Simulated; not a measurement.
# Au4Sc2, a composed functional: a self-consistent calculation at fixed positions

Program: an electronic-structure code (development build), plane waves with its own PAW datasets. The cell is a known structure type with other elements put in, at an estimated volume. It was generated, and needn't be a real material.

## Input

Lengths are in Å, energies in eV and positions fractional. Keys for the starting density, mixing and convergence are left out.

```yaml
crystal:
  lattice:
    - [0.0, 3.691621, 3.691621]
    - [3.691621, 0.0, 3.691621]
    - [3.691621, 3.691621, 0.0]
  atoms:
    - { symbol: Au, position: [0.625, 0.625, 0.625] }
    - { symbol: Au, position: [0.125, 0.625, 0.625] }
    - { symbol: Au, position: [0.625, 0.625, 0.125] }
    - { symbol: Au, position: [0.625, 0.125, 0.625] }
    - { symbol: Sc, position: [0.0, 0.0, 0.0] }
    - { symbol: Sc, position: [0.25, 0.25, 0.25] }
kpoints:
  mp_grid: { grid: [4, 4, 4], shift: [0.0, 0.0, 0.0] }
magnetization:
  spin_polarized: false
scf:
  occupations: { method: fermi_dirac }
  lower_state_search: "off"
hamiltonian:
  pseudopotentials: { kind: paw }
  xc: { exchange: slater, correlation: lda }
basis:
  ecutwfc: 420
```

## Result

- Free energy: -55640.0913 eV per cell, -9273.3485 eV per atom (its zero depends on the PAW datasets)
- Energy extrapolated to zero smearing: -55639.9913 eV per cell
- Valence electrons: 98
- k-points at the start of the run: 8
- Spin: not polarised

Electrons near each atom are the smooth valence density's integral over a sphere (radii in Å: Au 1.40, Sc 1.40). The spheres may overlap, only waves up to 11 Å⁻¹ are summed, and the values aren't ionic charges.

| Atom | Electrons |
|---|---|
| Au 1 | 18.29 |
| Au 2 | 18.29 |
| Au 3 | 18.29 |
| Au 4 | 18.29 |
| Sc 5 | 9.56 |
| Sc 6 | 9.56 |

Long-wave Fourier components of the smooth valence density, as its integral over the cell times exp(-iG·r), in electrons:

| h k l | d, Å | Re | Im |
|---|---|---|---|
| 0 0 1 | 4.263 | -12.8 | 12.8 |
| 0 1 0 | 4.263 | -12.8 | 12.8 |
| 1 0 0 | 4.263 | -12.8 | 12.8 |
| 1 1 1 | 4.263 | -12.8 | -12.8 |
| 0 1 -1 | 2.610 | 11.0 | 0.00 |
| 1 0 -1 | 2.610 | 11.0 | 0.00 |
| 1 1 2 | 2.610 | 11.0 | 0.00 |
| 1 2 1 | 2.610 | 11.0 | 0.00 |
| 1 -1 0 | 2.610 | 11.0 | 0.00 |
| 2 1 1 | 2.610 | 11.0 | 0.00 |
| 0 1 2 | 2.226 | 16.4 | 16.4 |
| 0 2 1 | 2.226 | 16.4 | 16.4 |
| 1 0 2 | 2.226 | 16.4 | 16.4 |
| 1 1 -1 | 2.226 | 16.4 | -16.4 |

This state isn't known to be the ground state.
